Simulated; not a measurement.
# Ga2Zn2Na4, a composed functional: a self-consistent calculation at fixed positions

Program: an electronic-structure code (development build), plane waves with its own PAW datasets. The cell is a known structure type with other elements put in, at an estimated volume, with no exact symmetry. It was generated, and needn't be a real material.

## Input

Lengths are in Å, energies in eV and positions fractional. Keys for the starting density, mixing and convergence are left out.

```yaml
crystal:
  lattice:
    - [4.80190911, 3.86035553, -0.19132086]
    - [4.69954462, -3.73353868, -0.05021719]
    - [0.14452503, 0.10459833, -5.4049502]
  atoms:
    - { symbol: Ga, position: [0.791729, 0.230899, 0.762881] }
    - { symbol: Ga, position: [0.195344, 0.724442, 0.219815] }
    - { symbol: Zn, position: [0.469197, 0.507072, 0.983807] }
    - { symbol: Zn, position: [0.486375, 0.510904, 0.470422] }
    - { symbol: Na, position: [0.263186, 0.070985, 0.729254] }
    - { symbol: Na, position: [0.684659, 0.985288, 0.262049] }
    - { symbol: Na, position: [0.003787, 0.337208, 0.27813] }
    - { symbol: Na, position: [0.982987, 0.661495, 0.76896] }
kpoints:
  mp_grid: { grid: [3, 3, 4], shift: [0.5, 0.5, 0.5] }
magnetization:
  spin_polarized: false
scf:
  occupations: { method: fermi_dirac }
  lower_state_search: "off"
hamiltonian:
  pseudopotentials: { kind: paw }
  xc:
    exchange: { pbe: { weight: 1.0, kappa: 0.65, mu: 0.2251 } }
    correlation: pbe
basis:
  ecutwfc: 420
```

## Result

- Free energy: -20146.9906 eV per cell, -2518.3738 eV per atom (its zero depends on the PAW datasets)
- Energy extrapolated to zero smearing: -20146.9172 eV per cell
- Valence electrons: 86
- k-points at the start of the run: 18
- Spin: not polarised

Electrons near each atom are the smooth valence density's integral over a sphere (radii in Å: Ga 1.40, Zn 1.40, Na 1.40). The spheres may overlap, only waves up to 11 Å⁻¹ are summed, and the values aren't ionic charges.

| Atom | Electrons |
|---|---|
| Ga 1 | 11.88 |
| Ga 2 | 12.08 |
| Zn 3 | 11.33 |
| Zn 4 | 11.17 |
| Na 5 | 8.23 |
| Na 6 | 8.24 |
| Na 7 | 8.33 |
| Na 8 | 8.30 |

Long-wave Fourier components of the smooth valence density, as its integral over the cell times exp(-iG·r), in electrons:

| h k l | d, Å | Re | Im |
|---|---|---|---|
| 1 0 0 | 6.001 | -2.10 | -2.69 |
| 0 1 0 | 5.854 | -15.1 | -1.60 |
| 0 0 1 | 5.397 | 1.15 | -0.69 |
| 1 1 0 | 4.745 | 24.5 | 5.18 |
| 1 0 1 | 4.142 | -5.98 | 0.89 |
| 0 1 1 | 3.974 | 10.4 | 5.96 |
| 0 1 -1 | 3.962 | -13.4 | 0.21 |
| 1 0 -1 | 3.895 | 7.28 | -3.91 |
| 1 -1 0 | 3.794 | -7.46 | 5.51 |
| 1 1 1 | 3.658 | 10.3 | 3.85 |
| 1 1 -1 | 3.476 | -3.53 | 4.24 |
| 1 -1 1 | 3.159 | 17.1 | 3.86 |
| 1 -1 -1 | 3.051 | -21.6 | -5.24 |
| 2 0 0 | 3.000 | 3.38 | 0.75 |

This state isn't known to be the ground state.
